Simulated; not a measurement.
# Sn2Se8Cu4Zn2, r2SCAN: a self-consistent calculation at fixed positions

Program: an electronic-structure code (development build), plane waves with its own PAW datasets. The cell is a slab in vacuum. It was generated, and needn't be a real material.

## Input

Lengths are in Å, energies in eV and positions fractional. Keys for the starting density, mixing and convergence are left out.

```yaml
crystal:
  lattice:
    - [7.167451, 0.0, 0.0]
    - [-2.257934, -6.749081, 0.0]
    - [0.0, 0.0, 23.17826591]
  atoms:
    - { symbol: Sn, position: [0.62765, 0.619415, 0.36761227] }
    - { symbol: Sn, position: [0.09881, 0.116229, 0.55205817] }
    - { symbol: Se, position: [0.013433, 0.77003, 0.36860979] }
    - { symbol: Se, position: [0.505832, 0.24726, 0.54603588] }
    - { symbol: Se, position: [0.978943, 0.242614, 0.45713068] }
    - { symbol: Se, position: [0.477624, 0.733462, 0.62944331] }
    - { symbol: Se, position: [0.498117, 0.236053, 0.36672286] }
    - { symbol: Se, position: [0.998863, 0.733477, 0.54971514] }
    - { symbol: Se, position: [0.479669, 0.743995, 0.45670245] }
    - { symbol: Se, position: [0.997856, 0.246622, 0.63205325] }
    - { symbol: Cu, position: [0.104335, 0.612592, 0.45815861], spin: 1.0 }
    - { symbol: Cu, position: [0.620418, 0.130296, 0.63327714], spin: 1.0 }
    - { symbol: Cu, position: [0.606319, 0.115091, 0.4544802], spin: -1.0 }
    - { symbol: Cu, position: [0.107989, 0.605575, 0.63077025], spin: -1.0 }
    - { symbol: Zn, position: [0.116879, 0.118326, 0.37312524] }
    - { symbol: Zn, position: [0.608945, 0.615629, 0.54729017] }
kpoints:
  mp_grid: { grid: [3, 3, 1], shift: [0.0, 0.0, 0.0] }
magnetization:
  spin_polarized: true
scf:
  occupations: { method: fermi_dirac }
hamiltonian:
  pseudopotentials: { kind: paw }
  xc: r2scan
efield:
  axis: 3
  dipole_correction: true
basis:
  ecutwfc: 500
```

## Result

- Free energy: -89080.8532 eV per cell, -5567.5533 eV per atom (its zero depends on the PAW datasets)
- Energy extrapolated to zero smearing: -89080.7287 eV per cell
- Valence electrons: 256
- k-points at the start of the run: 5
- Spin: collinear, with every site's spin moment under 0.01 μB

Electrons near each atom are the smooth valence density's integral over a sphere (radii in Å: Sn 1.40, Se 1.40, Cu 1.40, Zn 1.40). The spheres may overlap, only waves up to 11 Å⁻¹ are summed, and the values aren't ionic charges.

| Atom | Electrons |
|---|---|
| Sn 1 | 12.16 |
| Sn 2 | 12.32 |
| Se 3 | 15.05 |
| Se 4 | 15.05 |
| Se 5 | 15.11 |
| Se 6 | 14.96 |
| Se 7 | 15.03 |
| Se 8 | 15.11 |
| Se 9 | 15.07 |
| Se 10 | 15.21 |
| Cu 11 | 18.37 |
| Cu 12 | 18.18 |
| Cu 13 | 18.42 |
| Cu 14 | 18.37 |
| Zn 15 | 11.10 |
| Zn 16 | 11.19 |

Long-wave Fourier components of the smooth valence density, as its integral over the cell times exp(-iG·r), in electrons:

| h k l | d, Å | Re | Im |
|---|---|---|---|
| 0 0 1 | 23.178 | -208 | 7.54 |
| 0 0 2 | 11.589 | 94.3 | -9.01 |
| 0 0 3 | 7.726 | 16.4 | 1.87 |
| 1 0 0 | 6.797 | 1.95 | -0.10 |
| 0 1 0 | 6.749 | -1.25 | -2.18 |
| 1 0 1 | 6.522 | -0.97 | 2.90 |
| 1 0 -1 | 6.522 | -2.97 | -2.48 |
| 0 1 1 | 6.480 | 3.48 | -2.26 |
| 0 1 -1 | 6.480 | -1.27 | 5.28 |
| 1 0 2 | 5.863 | 0.37 | -3.66 |
| 1 0 -2 | 5.863 | 2.86 | 3.26 |
| 0 1 2 | 5.832 | -3.38 | 5.82 |
| 0 1 -2 | 5.832 | 1.55 | -5.76 |
| 1 -1 0 | 5.796 | -30.9 | -1.36 |

This state isn't known to be the ground state.
